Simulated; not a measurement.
# HfRh, a composed functional: a self-consistent calculation at fixed positions

Program: an electronic-structure code (development build), plane waves with its own PAW datasets. The cell is a known structure type with other elements put in, at an estimated volume. It was generated, and needn't be a real material.

## Input

Lengths are in Å, energies in eV and positions fractional. Keys for the starting density, mixing and convergence are left out.

```yaml
crystal:
  lattice:
    - [3.130769, 0.0, 0.0]
    - [0.0, 3.130769, 0.0]
    - [0.0, 0.0, 3.130769]
  atoms:
    - { symbol: Hf, position: [0.0, 0.0, 0.0] }
    - { symbol: Rh, position: [0.5, 0.5, 0.5] }
kpoints:
  mp_grid: { grid: [6, 6, 6], shift: [0.0, 0.0, 0.0] }
magnetization:
  spin_polarized: false
scf:
  occupations: { method: fermi_dirac }
  lower_state_search: "off"
hamiltonian:
  pseudopotentials: { kind: paw }
  xc: { exchange: { slater: 0.61, b88: 0.39 }, correlation: pbe }
basis:
  ecutwfc: 420
```

## Result

- Free energy: -21839.7545 eV per cell, -10919.8773 eV per atom (its zero depends on the PAW datasets)
- Energy extrapolated to zero smearing: -21839.7317 eV per cell
- Valence electrons: 43
- k-points at the start of the run: 20
- Spin: not polarised

Electrons near each atom are the smooth valence density's integral over a sphere (radii in Å: Hf 1.40, Rh 1.40). The spheres may overlap, only waves up to 11 Å⁻¹ are summed, and the values aren't ionic charges.

| Atom | Electrons |
|---|---|
| Hf 1 | 24.36 |
| Rh 2 | 16.65 |

Long-wave Fourier components of the smooth valence density, as its integral over the cell times exp(-iG·r), in electrons:

| h k l | d, Å | Re | Im |
|---|---|---|---|
| 0 0 1 | 3.131 | 6.79 | 0.00 |
| 0 1 0 | 3.131 | 6.79 | 0.00 |
| 1 0 0 | 3.131 | 6.79 | 0.00 |
| 0 1 1 | 2.214 | 21.2 | 0.00 |
| 0 1 -1 | 2.214 | 21.2 | 0.00 |
| 1 0 1 | 2.214 | 21.2 | 0.00 |
| 1 0 -1 | 2.214 | 21.2 | 0.00 |
| 1 1 0 | 2.214 | 21.2 | 0.00 |
| 1 -1 0 | 2.214 | 21.2 | 0.00 |
| 1 1 1 | 1.808 | 5.14 | 0.00 |
| 1 1 -1 | 1.808 | 5.14 | 0.00 |
| 1 -1 1 | 1.808 | 5.14 | 0.00 |
| 1 -1 -1 | 1.808 | 5.14 | 0.00 |
| 0 0 2 | 1.565 | 12.6 | 0.00 |

This state isn't known to be the ground state.
